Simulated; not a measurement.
# CdHo, HSE06: a self-consistent calculation at fixed positions

Program: an electronic-structure code (development build), plane waves with its own PAW datasets. The cell is a known structure type with other elements put in, at an estimated volume. It was generated, and needn't be a real material.

## Input

Lengths are in Å, energies in eV and positions fractional. Keys for the starting density, mixing and convergence are left out.

```yaml
crystal:
  lattice:
    - [3.775634, 0.0, 0.0]
    - [0.0, 3.775634, 0.0]
    - [0.0, 0.0, 3.775634]
  atoms:
    - { symbol: Cd, position: [0.0, 0.0, 0.0] }
    - { symbol: Ho, position: [0.5, 0.5, 0.5] }
kpoints:
  mp_grid: { grid: [3, 3, 3], shift: [0, 0, 0] }
magnetization:
  spin_polarized: false
scf:
  occupations: { method: fermi_dirac }
hamiltonian:
  pseudopotentials: { kind: paw }
  xc: hse06
basis:
  ecutwfc: 420
```

## Result

The hybrid ran on the mesh above. Its free energy and density were then corrected to a 5×5×5 mesh, by adding the change that a PBE run showed between the two meshes.

- Free energy: -19573.7407 eV per cell, -9786.8703 eV per atom (its zero depends on the PAW datasets)
- Valence electrons: 41
- Spin: not polarised

Electrons near each atom are the smooth valence density's integral over a sphere (radii in Å: Cd 1.40, Ho 1.40). The spheres may overlap, only waves up to 11 Å⁻¹ are summed, and the values aren't ionic charges.

| Atom | Electrons |
|---|---|
| Cd 1 | 18.82 |
| Ho 2 | 18.74 |

Long-wave Fourier components of the smooth valence density, as its integral over the cell times exp(-iG·r), in electrons:

| h k l | d, Å | Re | Im |
|---|---|---|---|
| 0 0 1 | 3.776 | 0.04 | 0.00 |
| 0 1 0 | 3.776 | 0.04 | 0.00 |
| 1 0 0 | 3.776 | 0.04 | 0.00 |
| 0 1 1 | 2.670 | 24.7 | 0.00 |
| 0 1 -1 | 2.670 | 24.7 | 0.00 |
| 1 0 1 | 2.670 | 24.6 | 0.00 |
| 1 0 -1 | 2.670 | 24.7 | 0.00 |
| 1 1 0 | 2.670 | 24.7 | 0.00 |
| 1 -1 0 | 2.670 | 24.7 | 0.00 |
| 1 1 1 | 2.180 | -0.27 | 0.00 |
| 1 1 -1 | 2.180 | -0.27 | 0.00 |
| 1 -1 1 | 2.180 | -0.27 | 0.00 |
| 1 -1 -1 | 2.180 | -0.27 | 0.00 |
| 0 0 2 | 1.888 | 17.3 | 0.00 |

A later search on this cell and these settings reached a state 313 meV per atom lower, so the state above isn't the ground state.
